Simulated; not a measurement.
# Nb2S2, PBE: a self-consistent calculation at fixed positions

Program: an electronic-structure code (development build), plane waves with its own PAW datasets. The cell is a known structure type with other elements put in, at an estimated volume. It was generated, and needn't be a real material.

## Input

Lengths are in Å, energies in eV and positions fractional. Keys for the starting density, mixing and convergence are left out.

```yaml
crystal:
  lattice:
    - [4.886988, 0.0, 0.0]
    - [0.0, 5.910332, 0.0]
    - [0.029593, 0.0, 5.13752]
  atoms:
    - { symbol: Nb, position: [0.0, 0.182, 0.25] }
    - { symbol: Nb, position: [0.0, 0.818, 0.75] }
    - { symbol: S, position: [0.5, 0.68, 0.25] }
    - { symbol: S, position: [0.5, 0.32, 0.75] }
kpoints:
  mp_grid: { grid: [4, 3, 4], shift: [0.0, 0.5, 0.0] }
magnetization:
  spin_polarized: false
scf:
  occupations: { method: fermi_dirac, width: 0.111 }
  lower_state_search: "off"
hamiltonian:
  pseudopotentials: { kind: paw }
  xc: pbe
basis:
  ecutwfc: 420
```

## Result

- Free energy: -10899.0147 eV per cell, -2724.7537 eV per atom (its zero depends on the PAW datasets)
- Energy extrapolated to zero smearing: -10898.8446 eV per cell
- Valence electrons: 38
- k-points at the start of the run: 20
- Spin: not polarised

Electrons near each atom are the smooth valence density's integral over a sphere (radii in Å: Nb 1.40, S 1.32). The spheres may overlap, only waves up to 11 Å⁻¹ are summed, and the values aren't ionic charges.

| Atom | Electrons |
|---|---|
| Nb 1 | 10.70 |
| Nb 2 | 10.70 |
| S 3 | 4.86 |
| S 4 | 4.86 |

Long-wave Fourier components of the smooth valence density, as the integral over the cell of the density times exp(-iG·r), in electrons:

| h k l | d, Å | Re | Im |
|---|---|---|---|
| 0 1 0 | 5.910 | 4.74 | 0.00 |
| 1 0 0 | 4.887 | 10.5 | 0.00 |
| 0 1 1 | 3.877 | -8.34 | 0.00 |
| 0 1 -1 | 3.877 | 8.34 | 0.00 |
| 1 1 0 | 3.766 | 10.1 | 0.00 |
| 1 -1 0 | 3.766 | 10.1 | 0.00 |
| 1 1 1 | 3.044 | -17.0 | 0.00 |
| 1 -1 1 | 3.044 | 17.0 | 0.00 |
| 1 1 -1 | 3.031 | 16.9 | 0.00 |
| 1 -1 -1 | 3.031 | -16.9 | 0.00 |
| 0 2 0 | 2.955 | -11.5 | 0.00 |
| 0 0 2 | 2.569 | -14.4 | 0.00 |
| 0 2 1 | 2.562 | -11.1 | 0.00 |
| 0 2 -1 | 2.562 | 11.1 | 0.00 |

This state isn't known to be the ground state.
